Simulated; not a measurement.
# TiCd15S16, LDA +U: a self-consistent calculation at fixed positions

Program: an electronic-structure code (development build), plane waves with its own PAW datasets. The cell is a crystal's, with a point defect. It was generated, and needn't be a real material.

## Input

Lengths are in Å, energies in eV and positions fractional. Keys for the starting density, mixing and convergence are left out.

```yaml
crystal:
  lattice:
    - [-5.80421788, 5.80421788, 5.80421788]
    - [5.80421788, -5.80421788, 5.80421788]
    - [5.80421788, 5.80421788, -5.80421788]
  atoms:
    - { symbol: Ti, position: [0.0, 0.0, 0.0], spin: 1.0 }
    - { symbol: Cd, position: [0.0, 0.25, 0.75] }
    - { symbol: Cd, position: [0.0, 0.5, 0.5] }
    - { symbol: Cd, position: [0.0, 0.75, 0.25] }
    - { symbol: Cd, position: [0.25, 0.0, 0.75] }
    - { symbol: Cd, position: [0.25, 0.25, 0.5] }
    - { symbol: Cd, position: [0.25, 0.5, 0.25] }
    - { symbol: Cd, position: [0.25, 0.75, 0.0] }
    - { symbol: Cd, position: [0.5, 0.0, 0.5] }
    - { symbol: Cd, position: [0.5, 0.25, 0.25] }
    - { symbol: Cd, position: [0.5, 0.5, 0.0] }
    - { symbol: Cd, position: [0.5, 0.75, 0.75] }
    - { symbol: Cd, position: [0.75, 0.0, 0.25] }
    - { symbol: Cd, position: [0.75, 0.25, 0.0] }
    - { symbol: Cd, position: [0.75, 0.5, 0.75] }
    - { symbol: Cd, position: [0.75, 0.75, 0.5] }
    - { symbol: S, position: [0.25, 0.25, 0.25] }
    - { symbol: S, position: [0.25, 0.5, 0.0] }
    - { symbol: S, position: [0.25, 0.75, 0.75] }
    - { symbol: S, position: [0.25, 0.0, 0.5] }
    - { symbol: S, position: [0.5, 0.25, 0.0] }
    - { symbol: S, position: [0.5, 0.5, 0.75] }
    - { symbol: S, position: [0.5, 0.75, 0.5] }
    - { symbol: S, position: [0.5, 0.0, 0.25] }
    - { symbol: S, position: [0.75, 0.25, 0.75] }
    - { symbol: S, position: [0.75, 0.5, 0.5] }
    - { symbol: S, position: [0.75, 0.75, 0.25] }
    - { symbol: S, position: [0.75, 0.0, 0.0] }
    - { symbol: S, position: [0.0, 0.25, 0.5] }
    - { symbol: S, position: [0.0, 0.5, 0.25] }
    - { symbol: S, position: [0.0, 0.75, 0.0] }
    - { symbol: S, position: [0.0, 0.0, 0.75] }
kpoints:
  mp_grid: { grid: [3, 3, 3], shift: [0.5, 0.5, 0.5] }
magnetization:
  spin_polarized: true
scf:
  occupations: { method: fermi_dirac, width: 0.0613 }
hamiltonian:
  pseudopotentials: { kind: paw }
  xc: lda
  hubbard:
    projectors: all-electron-ortho-atomic
    sites: [{ species: Ti, l: d, u_eff: 5.25 }]
basis:
  ecutwfc: 420
total_charge: 1
```

## Result

- Free energy: -138155.3645 eV per cell, -4317.3551 eV per atom (its zero depends on the PAW datasets)
- Energy extrapolated to zero smearing: -138155.3645 eV per cell
- Valence electrons: 407
- k-points at the start of the run: 14 (the crystal's symmetry wasn't imposed)
- Spin: collinear

Electrons near each atom are the smooth valence density's integral over a sphere (radii in Å: Ti 1.40, Cd 1.40, S 1.32). The spheres may overlap, only waves up to 11 Å⁻¹ are summed, and the values aren't ionic charges. The spin moments are the program's own, from other spheres that don't overlap.

| Atom | Electrons | Spin moment, μB |
|---|---|---|
| Ti 1 | 10.51 | 0.93 |
| Cd 2 | 18.81 | 0.00 |
| Cd 3 | 18.81 | 0.00 |
| Cd 4 | 18.81 | 0.00 |
| Cd 5 | 18.81 | 0.00 |
| Cd 6 | 18.81 | 0.00 |
| Cd 7 | 18.81 | 0.00 |
| Cd 8 | 18.81 | 0.00 |
| Cd 9 | 18.81 | 0.00 |
| Cd 10 | 18.81 | 0.00 |
| Cd 11 | 18.81 | 0.00 |
| Cd 12 | 18.81 | 0.00 |
| Cd 13 | 18.81 | 0.00 |
| Cd 14 | 18.81 | 0.00 |
| Cd 15 | 18.81 | 0.00 |
| Cd 16 | 18.81 | 0.00 |
| S 17 | 5.37 | -0.03 |
| S 18 | 5.34 | 0.00 |
| S 19 | 5.34 | 0.00 |
| S 20 | 5.34 | 0.00 |
| S 21 | 5.34 | 0.00 |
| S 22 | 5.34 | 0.00 |
| S 23 | 5.34 | 0.00 |
| S 24 | 5.34 | 0.00 |
| S 25 | 5.34 | 0.00 |
| S 26 | 5.34 | 0.00 |
| S 27 | 5.34 | 0.00 |
| S 28 | 5.37 | -0.03 |
| S 29 | 5.34 | 0.00 |
| S 30 | 5.34 | 0.00 |
| S 31 | 5.37 | -0.03 |
| S 32 | 5.37 | -0.03 |

Eigenvalues of the Hubbard occupation matrices (spin up; spin down):

- Ti 1 3d: 0.08 0.17 0.22 0.22 0.99; 0.04 0.06 0.13 0.16 0.16

Long-wave Fourier components of the smooth valence density, as its integral over the cell times exp(-iG·r), in electrons:

| h k l | d, Å | Re | Im |
|---|---|---|---|
| 0 0 1 | 8.208 | -7.95 | 0.00 |
| 0 1 0 | 8.208 | -7.93 | 0.00 |
| 0 1 -1 | 8.208 | -7.93 | 0.00 |
| 1 0 0 | 8.208 | -7.93 | 0.00 |
| 1 0 -1 | 8.208 | -7.93 | 0.00 |
| 1 -1 0 | 8.208 | -7.95 | 0.00 |
| 1 1 -1 | 5.804 | -7.63 | 0.00 |
| 1 -1 1 | 5.804 | -7.65 | 0.00 |
| 1 -1 -1 | 5.804 | -7.65 | 0.00 |
| 0 1 1 | 4.739 | -7.44 | -0.05 |
| 0 1 -2 | 4.739 | -7.44 | -0.05 |
| 0 2 -1 | 4.739 | -7.41 | 0.06 |
| 1 0 1 | 4.739 | -7.44 | -0.05 |
| 1 0 -2 | 4.739 | -7.44 | -0.05 |

This state isn't known to be the ground state.
